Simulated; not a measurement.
# K2P2H4O4Rh3CeB, PBE: a self-consistent calculation at fixed positions

Program: an electronic-structure code (development build), plane waves with its own PAW datasets. The cell is a stack of two films. It was generated, and needn't be a real material.

## Input

Lengths are in Å, energies in eV and positions fractional. Keys for the starting density, mixing and convergence are left out.

```yaml
crystal:
  lattice:
    - [4.718749, 0.000779, -0.005826]
    - [0.007173, 4.724689, -0.001916]
    - [-0.014635, -0.004793, 11.851056]
  atoms:
    - { symbol: K, position: [0.138113, 0.928928, 0.50714] }
    - { symbol: K, position: [0.59249, 0.991717, 0.174585] }
    - { symbol: P, position: [0.651882, 0.390341, 0.500496] }
    - { symbol: P, position: [0.089928, 0.541927, 0.162057] }
    - { symbol: H, position: [0.477631, 0.429374, 0.594855] }
    - { symbol: H, position: [0.618522, 0.538579, 0.413226] }
    - { symbol: H, position: [0.262358, 0.499304, 0.064681] }
    - { symbol: H, position: [0.14738, 0.359141, 0.259393] }
    - { symbol: O, position: [0.908886, 0.418761, 0.559845] }
    - { symbol: O, position: [0.627884, 0.146677, 0.434905] }
    - { symbol: O, position: [0.823556, 0.474533, 0.111667] }
    - { symbol: O, position: [0.120179, 0.79092, 0.222574] }
    - { symbol: Rh, position: [0.067417, 0.284481, 0.771468] }
    - { symbol: Rh, position: [0.554386, 0.302513, 0.904659] }
    - { symbol: Rh, position: [0.051049, 0.803012, 0.913474] }
    - { symbol: Ce, position: [0.542166, 0.782853, 0.774588] }
    - { symbol: B, position: [0.05444, 0.297571, 0.912165] }
kpoints:
  mp_grid: { grid: [4, 4, 2], shift: [0.5, 0.0, 0.0] }
magnetization:
  spin_polarized: false
scf:
  occupations: { method: fermi_dirac }
  lower_state_search: "off"
hamiltonian:
  pseudopotentials: { kind: paw }
  xc: pbe
basis:
  ecutwfc: 420
```

## Result

- Free energy: -32859.5545 eV per cell, -1932.9150 eV per atom (its zero depends on the PAW datasets)
- Energy extrapolated to zero smearing: -32859.4371 eV per cell
- Valence electrons: 122
- k-points at the start of the run: 16
- Spin: not polarised

Electrons near each atom are the smooth valence density's integral over a sphere (radii in Å: K 1.40, P 1.39, H 0.66, O 0.95, Rh 1.40, Ce 1.40, B 1.15). The spheres may overlap, only waves up to 11 Å⁻¹ are summed, and the values aren't ionic charges.

| Atom | Electrons |
|---|---|
| K 1 | 7.87 |
| K 2 | 7.88 |
| P 3 | 9.46 |
| P 4 | 9.14 |
| H 5 | 0.79 |
| H 6 | 0.90 |
| H 7 | 0.76 |
| H 8 | 0.75 |
| O 9 | 6.02 |
| O 10 | 6.03 |
| O 11 | 5.98 |
| O 12 | 6.05 |
| Rh 13 | 16.58 |
| Rh 14 | 16.15 |
| Rh 15 | 16.12 |
| Ce 16 | 9.39 |
| B 17 | 3.56 |

Long-wave Fourier components of the smooth valence density, as its integral over the cell times exp(-iG·r), in electrons:

| h k l | d, Å | Re | Im |
|---|---|---|---|
| 0 0 1 | 11.851 | 21.1 | 24.3 |
| 0 0 2 | 5.926 | -0.59 | 18.5 |
| 0 1 0 | 4.725 | -2.82 | -9.44 |
| 1 0 0 | 4.719 | 13.0 | 2.13 |
| 0 1 -1 | 4.390 | -16.4 | 9.55 |
| 1 0 -1 | 4.388 | -3.35 | -7.63 |
| 0 1 1 | 4.388 | 7.48 | -0.86 |
| 1 0 1 | 4.380 | 6.78 | 4.05 |
| 0 0 3 | 3.950 | -38.4 | 10.9 |
| 1 0 -2 | 3.696 | -5.87 | 12.3 |
| 0 1 -2 | 3.696 | -7.34 | -7.80 |
| 0 1 2 | 3.693 | 4.87 | 4.39 |
| 1 0 2 | 3.687 | 1.14 | 3.29 |
| 1 1 0 | 3.342 | 6.42 | 3.54 |

This state isn't known to be the ground state.
